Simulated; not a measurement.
# Ba2FeMoO6, r2SCAN: a self-consistent calculation at fixed positions

Program: an electronic-structure code (development build), plane waves with its own PAW datasets. The cell is a slab in vacuum. It was generated, and needn't be a real material.

## Input

Lengths are in Å, energies in eV and positions fractional. Keys for the starting density, mixing and convergence are left out.

```yaml
crystal:
  lattice:
    - [5.685147, 0.0, 0.0]
    - [2.884738, 4.848917, 0.0]
    - [0.0, 0.0, 13.336739]
  atoms:
    - { symbol: Ba, position: [0.525413, 0.529608, 0.302469], spin: 0.0 }
    - { symbol: Ba, position: [0.870415, 0.86264, 0.127803], spin: 0.0 }
    - { symbol: Fe, position: [0.5192, 0.525136, 0.039433], spin: 4.0 }
    - { symbol: Mo, position: [0.198638, 0.207714, 0.204454], spin: 2.0 }
    - { symbol: O, position: [0.553275, 0.014412, 0.292254], spin: 0.0 }
    - { symbol: O, position: [0.369596, 0.356726, 0.13677], spin: 0.0 }
    - { symbol: O, position: [0.879128, 0.333661, 0.140408], spin: 0.0 }
    - { symbol: O, position: [0.025737, 0.036661, 0.299436], spin: 0.0 }
    - { symbol: O, position: [0.033467, 0.523016, 0.296997], spin: 0.0 }
    - { symbol: O, position: [0.332506, 0.91584, 0.135767], spin: 0.0 }
kpoints:
  mp_grid: { grid: [4, 4, 1], shift: [0.5, 0.5, 0.0] }
magnetization:
  spin_polarized: true
scf:
  occupations: { method: methfessel_paxton, width: 0.1574 }
hamiltonian:
  pseudopotentials: { kind: paw }
  xc: r2scan
basis:
  ecutwfc: 500
```

## Result

- Free energy: -24795.0152 eV per cell, -2479.5015 eV per atom (its zero depends on the PAW datasets)
- Energy extrapolated to zero smearing: -24795.0146 eV per cell
- Valence electrons: 86
- k-points at the start of the run: 8
- Spin: collinear
- Total spin moment of the cell: about 4.0 μB

Electrons near each atom are the smooth valence density's integral over a sphere (radii in Å: Ba 1.40, Fe 1.40, Mo 1.40, O 0.95). The spheres may overlap, only waves up to 11 Å⁻¹ are summed, and the values aren't ionic charges. The spin moments are the program's own, from other spheres that don't overlap.

| Atom | Electrons | Spin moment, μB |
|---|---|---|
| Ba 1 | 7.37 | 0.00 |
| Ba 2 | 7.40 | 0.01 |
| Fe 3 | 14.97 | 3.37 |
| Mo 4 | 14.37 | 0.06 |
| O 5 | 5.57 | -0.23 |
| O 6 | 5.83 | 0.09 |
| O 7 | 5.82 | 0.05 |
| O 8 | 5.52 | -0.49 |
| O 9 | 5.61 | -0.13 |
| O 10 | 5.91 | 0.05 |

Long-wave Fourier components of the smooth valence density, as its integral over the cell times exp(-iG·r), in electrons:

| h k l | d, Å | Re | Im |
|---|---|---|---|
| 0 0 1 | 13.337 | 28.7 | -63.0 |
| 0 0 2 | 6.668 | -20.9 | -23.7 |
| 1 1 0 | 4.923 | 4.90 | -8.80 |
| 1 0 0 | 4.886 | -8.88 | -8.03 |
| 0 1 0 | 4.849 | -8.75 | -9.37 |
| 1 1 1 | 4.619 | 3.51 | 0.27 |
| 1 1 -1 | 4.619 | 15.6 | -9.17 |
| 1 0 1 | 4.588 | -19.6 | -2.41 |
| 1 0 -1 | 4.588 | -2.20 | -0.97 |
| 0 1 1 | 4.557 | -20.2 | -2.30 |
| 0 1 -1 | 4.557 | 0.30 | -1.07 |
| 0 0 3 | 4.446 | 1.44 | -1.13 |
| 1 1 2 | 3.961 | 13.3 | 0.67 |
| 1 1 -2 | 3.961 | 22.0 | 2.55 |

This state isn't known to be the ground state.
